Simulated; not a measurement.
# Ru3TmB2, RPBE: a self-consistent calculation at fixed positions

Program: an electronic-structure code (development build), plane waves with its own PAW datasets. The cell matches entry 1510823 of the Crystallography Open Database, at 0.993 times its volume per atom.

## Input

Lengths are in Å, energies in eV and positions fractional. Keys for the starting density, mixing and convergence are left out.

```yaml
crystal:
  lattice:
    - [5.44759591, 0.0, 0.0]
    - [-2.72379795, 4.71775173, 0.0]
    - [0.0, 0.0, 3.00460701]
  atoms:
    - { symbol: Ru, position: [0.5, 0.0, 0.5] }
    - { symbol: Ru, position: [0.5, 0.5, 0.5] }
    - { symbol: Ru, position: [0.0, 0.5, 0.5] }
    - { symbol: Tm, position: [0.0, 0.0, 0.0] }
    - { symbol: B, position: [0.3333, 0.6667, 0.0] }
    - { symbol: B, position: [0.6666, 0.3333, 0.0] }
kpoints:
  mp_grid: { grid: [4, 4, 6], shift: [0.0, 0.0, 0.0] }
magnetization:
  spin_polarized: false
scf:
  occupations: { method: fermi_dirac }
  lower_state_search: "off"
hamiltonian:
  pseudopotentials: { kind: paw }
  xc: rpbe
basis:
  ecutwfc: 420
```

## Result

- Free energy: -30897.4624 eV per cell, -5149.5771 eV per atom (its zero depends on the PAW datasets)
- Energy extrapolated to zero smearing: -30897.2355 eV per cell
- Valence electrons: 77
- k-points at the start of the run: 28
- Spin: not polarised

Electrons near each atom are the smooth valence density's integral over a sphere (radii in Å: Ru 1.40, Tm 1.40, B 1.15). The spheres may overlap, only waves up to 11 Å⁻¹ are summed, and the values aren't ionic charges.

| Atom | Electrons |
|---|---|
| Ru 1 | 15.58 |
| Ru 2 | 15.57 |
| Ru 3 | 15.57 |
| Tm 4 | 20.98 |
| B 5 | 3.20 |
| B 6 | 3.20 |

Long-wave Fourier components of the smooth valence density, as its integral over the cell times exp(-iG·r), in electrons:

| h k l | d, Å | Re | Im |
|---|---|---|---|
| 1 0 0 | 4.718 | 4.17 | 0.00 |
| 1 -1 0 | 4.718 | 4.17 | 0.00 |
| 0 1 0 | 4.718 | 4.17 | 0.00 |
| 0 0 1 | 3.005 | -10.4 | 0.00 |
| 2 -1 0 | 2.724 | 8.23 | 0.00 |
| 1 1 0 | 2.724 | 8.23 | 0.00 |
| 1 -2 0 | 2.724 | 8.23 | 0.00 |
| 1 0 1 | 2.534 | 21.2 | 0.00 |
| 1 0 -1 | 2.534 | 21.2 | 0.00 |
| 1 -1 1 | 2.534 | 21.2 | 0.00 |
| 1 -1 -1 | 2.534 | 21.2 | 0.00 |
| 0 1 1 | 2.534 | 21.2 | 0.00 |
| 0 1 -1 | 2.534 | 21.2 | 0.00 |
| 2 0 0 | 2.359 | 34.6 | 0.00 |

This state isn't known to be the ground state.
